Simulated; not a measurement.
# Fe2Rb2S4, r2SCAN: a self-consistent calculation at fixed positions

Program: an electronic-structure code (development build), plane waves with its own PAW datasets. The cell matches entry 1008342 of the Crystallography Open Database, at 1.033 times its volume per atom.

## Input

Lengths are in Å, energies in eV and positions fractional. Keys for the starting density, mixing and convergence are left out.

```yaml
crystal:
  lattice:
    - [3.63401324, 5.87336206, 0.0]
    - [3.63401324, -5.87336206, 0.0]
    - [2.07613416, 0.0, -5.08742645]
  atoms:
    - { symbol: Fe, position: [0.0, 0.0, 0.75], spin: 4.0 }
    - { symbol: Fe, position: [0.0, 0.0, 0.25], spin: -4.0 }
    - { symbol: Rb, position: [0.354, 0.646, 0.75] }
    - { symbol: Rb, position: [0.646, 0.354, 0.25] }
    - { symbol: S, position: [0.299, 0.079, 0.93] }
    - { symbol: S, position: [0.921, 0.701, 0.57] }
    - { symbol: S, position: [0.701, 0.921, 0.07] }
    - { symbol: S, position: [0.079, 0.299, 0.43] }
kpoints:
  mp_grid: { grid: [3, 3, 4], shift: [0.5, 0.5, 0.0] }
magnetization:
  spin_polarized: true
scf:
  occupations: { method: fermi_dirac }
hamiltonian:
  pseudopotentials: { kind: paw }
  xc: r2scan
basis:
  ecutwfc: 500
```

## Result

- Free energy: -19159.1797 eV per cell, -2394.8975 eV per atom (its zero depends on the PAW datasets)
- Energy extrapolated to zero smearing: -19159.1791 eV per cell
- Valence electrons: 74
- k-points at the start of the run: 14
- Spin: collinear
- Total spin moment of the cell: about 0.0 μB

Electrons near each atom are the smooth valence density's integral over a sphere (radii in Å: Fe 1.40, Rb 1.40, S 1.32). The spheres may overlap, only waves up to 11 Å⁻¹ are summed, and the values aren't ionic charges. The spin moments are the program's own, from other spheres that don't overlap.

| Atom | Electrons | Spin moment, μB |
|---|---|---|
| Fe 1 | 15.69 | 3.31 |
| Fe 2 | 15.69 | -3.31 |
| Rb 3 | 7.45 | 0.00 |
| Rb 4 | 7.45 | 0.00 |
| S 5 | 5.38 | -0.03 |
| S 6 | 5.38 | -0.03 |
| S 7 | 5.38 | 0.03 |
| S 8 | 5.38 | 0.03 |

Long-wave Fourier components of the smooth valence density, as its integral over the cell times exp(-iG·r), in electrons:

| h k l | d, Å | Re | Im |
|---|---|---|---|
| 1 -1 0 | 5.873 | 28.7 | 0.00 |
| 1 0 0 | 5.839 | 25.8 | 0.00 |
| 0 1 0 | 5.839 | 25.8 | 0.00 |
| 1 0 1 | 4.668 | 2.20 | 0.00 |
| 0 1 1 | 4.668 | -2.20 | 0.00 |
| 1 -1 1 | 3.845 | -4.21 | 0.00 |
| 1 -1 -1 | 3.845 | 4.21 | 0.00 |
| 2 -1 0 | 3.384 | 30.5 | 0.00 |
| 1 -2 0 | 3.384 | 30.5 | 0.00 |
| 1 1 0 | 3.365 | 24.5 | 0.00 |
| 0 1 -1 | 3.333 | 15.4 | 0.00 |
| 1 0 -1 | 3.333 | -15.4 | 0.00 |
| 2 -1 1 | 3.103 | -3.41 | 0.00 |
| 1 -2 -1 | 3.103 | 3.41 | 0.00 |

This state isn't known to be the ground state.
